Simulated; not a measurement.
# CaSc, r2SCAN: a self-consistent calculation at fixed positions

Program: an electronic-structure code (development build), plane waves with its own PAW datasets. The cell is a known structure type with other elements put in, then strained and with its atoms displaced. It was generated, and needn't be a real material.

## Input

Lengths are in Å, energies in eV and positions fractional. Keys for the starting density, mixing and convergence are left out.

```yaml
crystal:
  lattice:
    - [-0.010722, 2.884817, 2.981393]
    - [2.8651, 0.014535, 2.956135]
    - [2.869752, 2.864212, 0.009883]
  atoms:
    - { symbol: Ca, position: [0.997176, 0.97185, 0.012287] }
    - { symbol: Sc, position: [0.470655, 0.522781, 0.493233] }
kpoints:
  mp_grid: { grid: [5, 5, 5], shift: [0.0, 0.0, 0.0] }
magnetization:
  spin_polarized: false
scf:
  occupations: { method: fermi_dirac }
  lower_state_search: "off"
hamiltonian:
  pseudopotentials: { kind: paw }
  xc: r2scan
basis:
  ecutwfc: 500
```

## Result

- Free energy: -3960.0975 eV per cell, -1980.0488 eV per atom (its zero depends on the PAW datasets)
- Energy extrapolated to zero smearing: -3960.0491 eV per cell
- Valence electrons: 21
- k-points at the start of the run: 63
- Spin: not polarised

Electrons near each atom are the smooth valence density's integral over a sphere (radii in Å: Ca 1.40, Sc 1.40). The spheres may overlap, only waves up to 11 Å⁻¹ are summed, and the values aren't ionic charges.

| Atom | Electrons |
|---|---|
| Ca 1 | 8.70 |
| Sc 2 | 9.56 |

Long-wave Fourier components of the smooth valence density, as its integral over the cell times exp(-iG·r), in electrons:

| h k l | d, Å | Re | Im |
|---|---|---|---|
| 1 0 0 | 3.370 | -0.64 | -1.14 |
| 1 1 1 | 3.354 | -0.77 | 0.14 |
| 0 0 1 | 3.339 | -0.76 | -0.75 |
| 0 1 0 | 3.332 | -0.77 | 2.01 |
| 1 1 0 | 2.964 | 11.5 | 1.31 |
| 0 1 1 | 2.873 | 11.2 | -0.07 |
| 1 0 1 | 2.867 | 11.1 | 1.03 |
| 2 1 1 | 2.073 | 8.02 | 1.68 |
| 1 0 -1 | 2.068 | 8.12 | 0.98 |
| 1 2 1 | 2.057 | 7.96 | 0.84 |
| 0 1 -1 | 2.048 | 7.90 | 0.15 |
| 1 -1 0 | 2.031 | 7.72 | 0.78 |
| 1 1 2 | 2.027 | 7.93 | 0.69 |
| 2 1 0 | 1.785 | -0.48 | -0.16 |

This state isn't known to be the ground state.
